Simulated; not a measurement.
# Tl2K2NO, a composed functional: a self-consistent calculation at fixed positions

Program: an electronic-structure code (development build), plane waves with its own PAW datasets. The cell is a crystal's, with a point defect. It was generated, and needn't be a real material.

## Input

Lengths are in Å, energies in eV and positions fractional. Keys for the starting density, mixing and convergence are left out.

```yaml
crystal:
  lattice:
    - [0.065511, 3.601565, -0.102423]
    - [6.240342, -1.684361, -0.016174]
    - [1.803516, 0.202782, -6.057349]
  atoms:
    - { symbol: Tl, position: [0.387017, 0.754822, 0.867721] }
    - { symbol: Tl, position: [0.584874, 0.314648, 0.127512] }
    - { symbol: K, position: [0.185259, 0.256303, 0.659364] }
    - { symbol: K, position: [0.8881, 0.793042, 0.364036] }
    - { symbol: "N", position: [0.73931, 0.521004, 0.732263] }
    - { symbol: O, position: [0.237151, 0.501926, 0.248836] }
kpoints:
  mp_grid: { grid: [4, 2, 2], shift: [0, 0, 0] }
magnetization:
  spin_polarized: false
scf:
  occupations: { method: fermi_dirac }
hamiltonian:
  pseudopotentials: { kind: paw }
  xc:
    exchange: pbe
    correlation: pbe
    exx: { coeff: 0.209, omega: 0.1 }
basis:
  ecutwfc: 420
```

## Result

The hybrid ran on the mesh above. Its free energy and density were then corrected to a 5×3×3 mesh, by adding the change that a PBE run showed between the two meshes.

- Free energy: -26919.3629 eV per cell, -4486.5605 eV per atom (its zero depends on the PAW datasets)
- Valence electrons: 55
- k-points at the start of the run: 12
- Spin: not polarised

Electrons near each atom are the smooth valence density's integral over a sphere (radii in Å: Tl 1.40, K 1.40, N 1.02, O 0.95). The spheres may overlap, only waves up to 11 Å⁻¹ are summed, and the values aren't ionic charges.

| Atom | Electrons |
|---|---|
| Tl 1 | 11.26 |
| Tl 2 | 11.30 |
| K 3 | 7.95 |
| K 4 | 7.91 |
| N 5 | 4.55 |
| O 6 | 5.57 |

Long-wave Fourier components of the smooth valence density, as its integral over the cell times exp(-iG·r), in electrons:

| h k l | d, Å | Re | Im |
|---|---|---|---|
| 0 0 1 | 6.030 | 5.41 | -0.07 |
| 0 1 0 | 5.992 | -12.7 | 1.28 |
| 0 1 1 | 5.060 | -6.70 | 2.15 |
| 0 1 -1 | 3.736 | 0.51 | -2.60 |
| 1 0 0 | 3.462 | -6.16 | -3.80 |
| 1 -1 0 | 3.426 | 3.59 | -1.59 |
| 1 0 1 | 3.201 | -7.36 | -2.15 |
| 0 1 2 | 3.083 | -15.3 | 5.92 |
| 0 2 1 | 3.067 | 2.79 | -1.81 |
| 1 -1 -1 | 3.019 | -4.38 | 0.75 |
| 0 0 2 | 3.015 | -11.8 | -0.40 |
| 0 2 0 | 2.996 | -13.1 | 7.41 |
| 1 -1 1 | 2.940 | -13.6 | -1.25 |
| 1 0 -1 | 2.837 | -14.7 | 0.77 |

This state isn't known to be the ground state.
